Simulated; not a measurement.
# Ge2Th2O8, PBE: a self-consistent calculation at fixed positions

Program: an electronic-structure code (development build), plane waves with its own PAW datasets. The cell is strained, with displaced atoms. It was generated, and needn't be a real material.

## Input

Lengths are in Å, energies in eV and positions fractional. Keys for the starting density, mixing and convergence are left out.

```yaml
crystal:
  lattice:
    - [-3.615243, 3.597203, 3.291265]
    - [3.589837, -3.59824, 3.264321]
    - [3.591036, 3.574033, -3.292412]
  atoms:
    - { symbol: Ge, position: [0.507642, 0.507618, 0.004999] }
    - { symbol: Ge, position: [0.245239, 0.753111, 0.497948] }
    - { symbol: Th, position: [0.997894, 0.997735, 0.996791] }
    - { symbol: Th, position: [0.736957, 0.237238, 0.502029] }
    - { symbol: O, position: [0.50235, 0.319892, 0.181545] }
    - { symbol: O, position: [0.08098, 0.400377, 0.326479] }
    - { symbol: O, position: [0.136088, 0.323308, 0.831411] }
    - { symbol: O, position: [0.077474, 0.753208, 0.683001] }
    - { symbol: O, position: [0.254765, 0.939107, 0.326496] }
    - { symbol: O, position: [0.679616, 0.498741, 0.819712] }
    - { symbol: O, position: [0.603944, 0.919235, 0.672354] }
    - { symbol: O, position: [0.674485, 0.859843, 0.183112] }
kpoints:
  mp_grid: { grid: [4, 4, 4], shift: [0.5, 0.5, 0.5] }
magnetization:
  spin_polarized: false
scf:
  occupations: { method: fermi_dirac }
  lower_state_search: "off"
hamiltonian:
  pseudopotentials: { kind: paw }
  xc: pbe
basis:
  ecutwfc: 420
```

## Result

- Free energy: -39609.7901 eV per cell, -3300.8158 eV per atom (its zero depends on the PAW datasets)
- Energy extrapolated to zero smearing: -39609.7901 eV per cell
- Valence electrons: 100
- k-points at the start of the run: 32
- Spin: not polarised

Electrons near each atom are the smooth valence density's integral over a sphere (radii in Å: Ge 1.40, Th 1.40, O 0.95). The spheres may overlap, only waves up to 11 Å⁻¹ are summed, and the values aren't ionic charges.

| Atom | Electrons |
|---|---|
| Ge 1 | 15.01 |
| Ge 2 | 15.35 |
| Th 3 | 8.58 |
| Th 4 | 8.62 |
| O 5 | 5.78 |
| O 6 | 5.80 |
| O 7 | 5.77 |
| O 8 | 5.81 |
| O 9 | 5.83 |
| O 10 | 5.81 |
| O 11 | 5.82 |
| O 12 | 5.83 |

Long-wave Fourier components of the smooth valence density, as its integral over the cell times exp(-iG·r), in electrons:

| h k l | d, Å | Re | Im |
|---|---|---|---|
| 1 -1 0 | 5.091 | -0.34 | -0.36 |
| 0 0 1 | 5.057 | -0.38 | -0.39 |
| 1 0 -1 | 4.860 | -4.13 | 4.94 |
| 0 1 -1 | 4.839 | -6.14 | -5.45 |
| 1 0 0 | 4.838 | -6.05 | -5.21 |
| 0 1 0 | 4.823 | -4.64 | 6.15 |
| 1 -1 -1 | 3.590 | 38.2 | 0.92 |
| 1 -1 1 | 3.586 | 38.4 | 0.10 |
| 1 1 -1 | 3.278 | -0.56 | -2.19 |
| 2 -1 -1 | 2.897 | -11.9 | -12.6 |
| 2 -1 0 | 2.891 | -13.6 | 14.2 |
| 1 0 -2 | 2.885 | -13.7 | -14.7 |
| 1 -2 1 | 2.884 | -12.8 | -13.5 |
| 1 -2 0 | 2.882 | -13.3 | 12.3 |

This state isn't known to be the ground state.
